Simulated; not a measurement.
# KCrF6Cs2, a composed functional: a self-consistent calculation at fixed positions

Program: an electronic-structure code (development build), plane waves with its own PAW datasets. The cell is a slab in vacuum. It was generated, and needn't be a real material.

## Input

Lengths are in Å, energies in eV and positions fractional. Keys for the starting density, mixing and convergence are left out.

```yaml
crystal:
  lattice:
    - [6.322274, 0.0, 0.0]
    - [3.225875, -5.652954, 0.0]
    - [0.0, 0.0, 16.708474]
  atoms:
    - { symbol: K, position: [0.68868, 0.691464, 0.194847] }
    - { symbol: Cr, position: [0.026646, 0.018776, 0.036879], spin: 3.0 }
    - { symbol: F, position: [0.330143, 0.870848, 0.100733] }
    - { symbol: F, position: [0.869526, 0.312081, 0.103261] }
    - { symbol: F, position: [0.059439, 0.516281, 0.290898] }
    - { symbol: F, position: [0.480126, 0.090723, 0.283011] }
    - { symbol: F, position: [0.455505, 0.514837, 0.278476] }
    - { symbol: F, position: [0.874645, 0.892441, 0.10072] }
    - { symbol: Cs, position: [0.344536, 0.369741, 0.109966] }
    - { symbol: Cs, position: [0.000466, 0.034944, 0.272251] }
kpoints:
  mp_grid: { grid: [4, 3, 1], shift: [0.5, 0.0, 0.0] }
magnetization:
  spin_polarized: true
scf:
  occupations: { method: fermi_dirac }
hamiltonian:
  pseudopotentials: { kind: paw }
  xc: { exchange: r2scan, correlation: pbesol }
basis:
  ecutwfc: 500
```

## Result

- Free energy: -21195.8045 eV per cell, -2119.5805 eV per atom (its zero depends on the PAW datasets)
- Energy extrapolated to zero smearing: -21195.7351 eV per cell
- Valence electrons: 83
- k-points at the start of the run: 6
- Spin: collinear
- Total spin moment of the cell: about 3.0 μB

Electrons near each atom are the smooth valence density's integral over a sphere (radii in Å: K 1.40, Cr 1.40, F 0.96, Cs 1.40). The spheres may overlap, only waves up to 11 Å⁻¹ are summed, and the values aren't ionic charges. The spin moments are the program's own, from other spheres that don't overlap.

| Atom | Electrons | Spin moment, μB |
|---|---|---|
| K 1 | 7.87 | 0.00 |
| Cr 2 | 13.29 | 2.91 |
| F 3 | 6.73 | 0.02 |
| F 4 | 6.73 | 0.03 |
| F 5 | 6.55 | -0.40 |
| F 6 | 6.59 | -0.29 |
| F 7 | 6.57 | -0.35 |
| F 8 | 6.75 | 0.00 |
| Cs 9 | 6.67 | 0.00 |
| Cs 10 | 6.68 | 0.00 |

Long-wave Fourier components of the smooth valence density, as its integral over the cell times exp(-iG·r), in electrons:

| h k l | d, Å | Re | Im |
|---|---|---|---|
| 0 0 1 | 16.709 | 33.8 | -58.6 |
| 0 0 2 | 8.354 | -13.5 | -27.5 |
| 0 1 0 | 5.653 | 10.6 | 0.03 |
| 0 0 3 | 5.569 | 7.73 | -6.82 |
| 1 1 0 | 5.545 | 10.9 | -2.21 |
| 1 0 0 | 5.491 | 10.8 | -1.75 |
| 0 1 1 | 5.355 | 15.2 | 0.24 |
| 0 1 -1 | 5.355 | 13.0 | 0.92 |
| 1 1 1 | 5.263 | 14.0 | -7.17 |
| 1 1 -1 | 5.263 | 12.9 | -5.66 |
| 1 0 1 | 5.217 | 12.5 | -0.03 |
| 1 0 -1 | 5.217 | 12.8 | 1.41 |
| 0 1 2 | 4.682 | 18.2 | -10.8 |
| 0 1 -2 | 4.682 | 11.6 | 5.89 |

This state isn't known to be the ground state.
